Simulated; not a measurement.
# O6TaYBa2, r2SCAN: a self-consistent calculation at fixed positions

Program: an electronic-structure code (development build), plane waves with its own PAW datasets. The cell matches entry 7117504 of the Crystallography Open Database, at 1.017 times its volume per atom.

## Input

Lengths are in Å, energies in eV and positions fractional. Keys for the starting density, mixing and convergence are left out.

```yaml
crystal:
  lattice:
    - [0.0, 5.917629, 0.0]
    - [5.917629, 0.0, 0.0]
    - [2.958814, 2.958814, -4.196769]
  atoms:
    - { symbol: O, position: [0.278, 0.242, 0.0] }
    - { symbol: O, position: [0.242, 0.722, 0.0] }
    - { symbol: O, position: [0.722, 0.758, 0.0] }
    - { symbol: O, position: [0.758, 0.278, 0.0] }
    - { symbol: Ta, position: [0.5, 0.5, 0.0] }
    - { symbol: O, position: [0.269, 0.269, 0.462] }
    - { symbol: O, position: [0.731, 0.731, 0.538] }
    - { symbol: "Y", position: [0.0, 0.0, 0.0] }
    - { symbol: Ba, position: [0.75, 0.25, 0.5] }
    - { symbol: Ba, position: [0.25, 0.75, 0.5] }
kpoints:
  mp_grid: { grid: [4, 4, 4], shift: [0.0, 0.0, 0.0] }
magnetization:
  spin_polarized: false
scf:
  occupations: { method: gaussian, width: 0.0183 }
  lower_state_search: "off"
hamiltonian:
  pseudopotentials: { kind: paw }
  xc: r2scan
basis:
  ecutwfc: 500
```

## Result

- Free energy: -29163.5079 eV per cell, -2916.3508 eV per atom (its zero depends on the PAW datasets)
- Energy extrapolated to zero smearing: -29163.5079 eV per cell
- Valence electrons: 80
- k-points at the start of the run: 14
- Spin: not polarised

Electrons near each atom are the smooth valence density's integral over a sphere (radii in Å: O 0.95, Ta 1.40, Y 1.40, Ba 1.40). The spheres may overlap, only waves up to 11 Å⁻¹ are summed, and the values aren't ionic charges.

| Atom | Electrons |
|---|---|
| O 1 | 5.78 |
| O 2 | 5.78 |
| O 3 | 5.78 |
| O 4 | 5.78 |
| Ta 5 | 11.92 |
| O 6 | 5.80 |
| O 7 | 5.80 |
| Y 8 | 9.24 |
| Ba 9 | 7.37 |
| Ba 10 | 7.37 |

Long-wave Fourier components of the smooth valence density, as its integral over the cell times exp(-iG·r), in electrons:

| h k l | d, Å | Re | Im |
|---|---|---|---|
| 0 1 0 | 4.837 | -4.28 | 0.00 |
| 0 1 1 | 4.837 | -4.28 | 0.00 |
| 1 0 0 | 4.837 | -4.28 | 0.00 |
| 1 0 1 | 4.837 | -4.28 | 0.00 |
| 0 0 1 | 4.197 | 15.8 | 0.00 |
| 1 1 1 | 4.184 | 15.3 | 0.00 |
| 1 -1 0 | 4.184 | 15.3 | 0.00 |
| 1 1 0 | 2.963 | 9.21 | 0.00 |
| 1 1 2 | 2.963 | 9.21 | 0.00 |
| 1 -1 1 | 2.963 | 9.21 | 0.00 |
| 1 -1 -1 | 2.963 | 9.21 | 0.00 |
| 0 2 1 | 2.959 | 9.70 | 0.00 |
| 2 0 1 | 2.959 | 9.70 | 0.00 |
| 0 1 -1 | 2.529 | 0.97 | 0.00 |

This state isn't known to be the ground state.
